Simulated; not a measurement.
# Au4Lu4Ge4, a composed functional: a self-consistent calculation at fixed positions

Program: an electronic-structure code (development build), plane waves with its own PAW datasets. The cell is a known structure type with other elements put in, at an estimated volume. It was generated, and needn't be a real material.

## Input

Lengths are in Å, energies in eV and positions fractional. Keys for the starting density, mixing and convergence are left out.

```yaml
crystal:
  lattice:
    - [2.18849, 3.790573, 0.0]
    - [-2.18849, 3.790573, 0.0]
    - [0.0, 0.0, 15.560673]
  atoms:
    - { symbol: Au, position: [0.3333, 0.3334, 0.14441] }
    - { symbol: Au, position: [0.6666, 0.6667, 0.64441] }
    - { symbol: Au, position: [0.3333, 0.3334, 0.35559] }
    - { symbol: Au, position: [0.6667, 0.6667, 0.85559] }
    - { symbol: Lu, position: [0.0, 0.0, 0.0] }
    - { symbol: Lu, position: [0.0, 0.0, 0.5] }
    - { symbol: Ge, position: [0.3333, 0.3334, 0.6107] }
    - { symbol: Ge, position: [0.6666, 0.6667, 0.1107] }
    - { symbol: Ge, position: [0.3333, 0.3334, 0.8893] }
    - { symbol: Ge, position: [0.6667, 0.6667, 0.3893] }
    - { symbol: Lu, position: [0.0, 0.0, 0.25] }
    - { symbol: Lu, position: [0.0, 0.0, 0.75] }
kpoints:
  mp_grid: { grid: [5, 5, 2], shift: [0.0, 0.0, 0.0] }
magnetization:
  spin_polarized: false
scf:
  occupations: { method: fermi_dirac }
  lower_state_search: "off"
hamiltonian:
  pseudopotentials: { kind: paw }
  xc: { exchange: r2scan, correlation: pbe }
basis:
  ecutwfc: 500
```

## Result

- Free energy: -128830.6784 eV per cell, -10735.8899 eV per atom (its zero depends on the PAW datasets)
- Energy extrapolated to zero smearing: -128830.6262 eV per cell
- Valence electrons: 232
- k-points at the start of the run: 18
- Spin: not polarised

Electrons near each atom are the smooth valence density's integral over a sphere (radii in Å: Au 1.40, Lu 1.40, Ge 1.40). The spheres may overlap, only waves up to 11 Å⁻¹ are summed, and the values aren't ionic charges.

| Atom | Electrons |
|---|---|
| Au 1 | 18.03 |
| Au 2 | 18.03 |
| Au 3 | 18.03 |
| Au 4 | 18.03 |
| Lu 5 | 22.71 |
| Lu 6 | 22.71 |
| Ge 7 | 13.11 |
| Ge 8 | 13.11 |
| Ge 9 | 13.11 |
| Ge 10 | 13.11 |
| Lu 11 | 22.74 |
| Lu 12 | 22.74 |

Long-wave Fourier components of the smooth valence density, as the integral over the cell of the density times exp(-iG·r), in electrons:

| h k l | d, Å | Re | Im |
|---|---|---|---|
| 0 0 2 | 7.780 | -7.61 | 0.00 |
| 0 0 4 | 3.890 | -13.1 | 0.00 |
| 0 1 0 | 3.791 | 27.1 | 0.02 |
| 1 0 0 | 3.791 | 27.1 | -0.01 |
| 1 1 0 | 3.791 | 27.1 | 0.01 |
| 0 1 1 | 3.683 | -13.4 | 0.00 |
| 0 1 -1 | 3.683 | 13.4 | 0.00 |
| 1 0 1 | 3.683 | -13.4 | 0.00 |
| 1 0 -1 | 3.683 | 13.4 | 0.00 |
| 1 1 1 | 3.683 | 13.4 | 0.00 |
| 1 1 -1 | 3.683 | -13.4 | 0.00 |
| 0 1 2 | 3.408 | 2.46 | 0.00 |
| 0 1 -2 | 3.408 | 2.46 | 0.00 |
| 1 0 2 | 3.408 | 2.45 | 0.01 |

This state isn't known to be the ground state.
